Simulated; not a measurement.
# O6RuBa2Bi, LDA: a self-consistent calculation at fixed positions

Program: an electronic-structure code (development build), plane waves with its own PAW datasets. The cell is a known structure type with other elements put in, at an estimated volume. It was generated, and needn't be a real material.

## Input

Lengths are in Å, energies in eV and positions fractional. Keys for the starting density, mixing and convergence are left out.

```yaml
crystal:
  lattice:
    - [0.0, 4.221277, 4.221277]
    - [4.221277, 0.0, 4.221277]
    - [4.221277, 4.221277, 0.0]
  atoms:
    - { symbol: O, position: [0.7656, 0.2344, 0.2344] }
    - { symbol: O, position: [0.2344, 0.7656, 0.2344] }
    - { symbol: O, position: [0.2344, 0.7656, 0.7656] }
    - { symbol: O, position: [0.7656, 0.2344, 0.7656] }
    - { symbol: O, position: [0.2344, 0.2344, 0.7656] }
    - { symbol: O, position: [0.7656, 0.7656, 0.2344] }
    - { symbol: Ru, position: [0.0, 0.0, 0.0] }
    - { symbol: Ba, position: [0.25, 0.25, 0.25] }
    - { symbol: Ba, position: [0.75, 0.75, 0.75] }
    - { symbol: Bi, position: [0.5, 0.5, 0.5] }
kpoints:
  mp_grid: { grid: [4, 4, 4], shift: [0.0, 0.0, 0.0] }
magnetization:
  spin_polarized: false
scf:
  occupations: { method: fermi_dirac }
  lower_state_search: "off"
hamiltonian:
  pseudopotentials: { kind: paw }
  xc: lda
basis:
  ecutwfc: 420
```

## Result

- Free energy: -32738.3327 eV per cell, -3273.8333 eV per atom (its zero depends on the PAW datasets)
- Energy extrapolated to zero smearing: -32738.1873 eV per cell
- Valence electrons: 87
- k-points at the start of the run: 8
- Spin: not polarised

Electrons near each atom are the smooth valence density's integral over a sphere (radii in Å: O 0.95, Ru 1.40, Ba 1.40, Bi 1.40). The spheres may overlap, only waves up to 11 Å⁻¹ are summed, and the values aren't ionic charges.

| Atom | Electrons |
|---|---|
| O 1 | 5.62 |
| O 2 | 5.62 |
| O 3 | 5.62 |
| O 4 | 5.62 |
| O 5 | 5.62 |
| O 6 | 5.62 |
| Ru 7 | 15.74 |
| Ba 8 | 7.34 |
| Ba 9 | 7.34 |
| Bi 10 | 12.91 |

Long-wave Fourier components of the smooth valence density, as its integral over the cell times exp(-iG·r), in electrons:

| h k l | d, Å | Re | Im |
|---|---|---|---|
| 0 0 1 | 4.874 | 4.69 | 0.00 |
| 0 1 0 | 4.874 | 4.69 | 0.00 |
| 1 0 0 | 4.874 | 4.69 | 0.00 |
| 1 1 1 | 4.874 | 4.69 | 0.00 |
| 0 1 1 | 4.221 | 21.9 | 0.00 |
| 1 0 1 | 4.221 | 21.9 | 0.00 |
| 1 1 0 | 4.221 | 21.9 | 0.00 |
| 0 1 -1 | 2.985 | 15.3 | 0.00 |
| 1 0 -1 | 2.985 | 15.3 | 0.00 |
| 1 1 2 | 2.985 | 15.3 | 0.00 |
| 1 2 1 | 2.985 | 15.3 | 0.00 |
| 1 -1 0 | 2.985 | 15.3 | 0.00 |
| 2 1 1 | 2.985 | 15.3 | 0.00 |
| 0 1 2 | 2.546 | 0.74 | 0.00 |

This state isn't known to be the ground state.
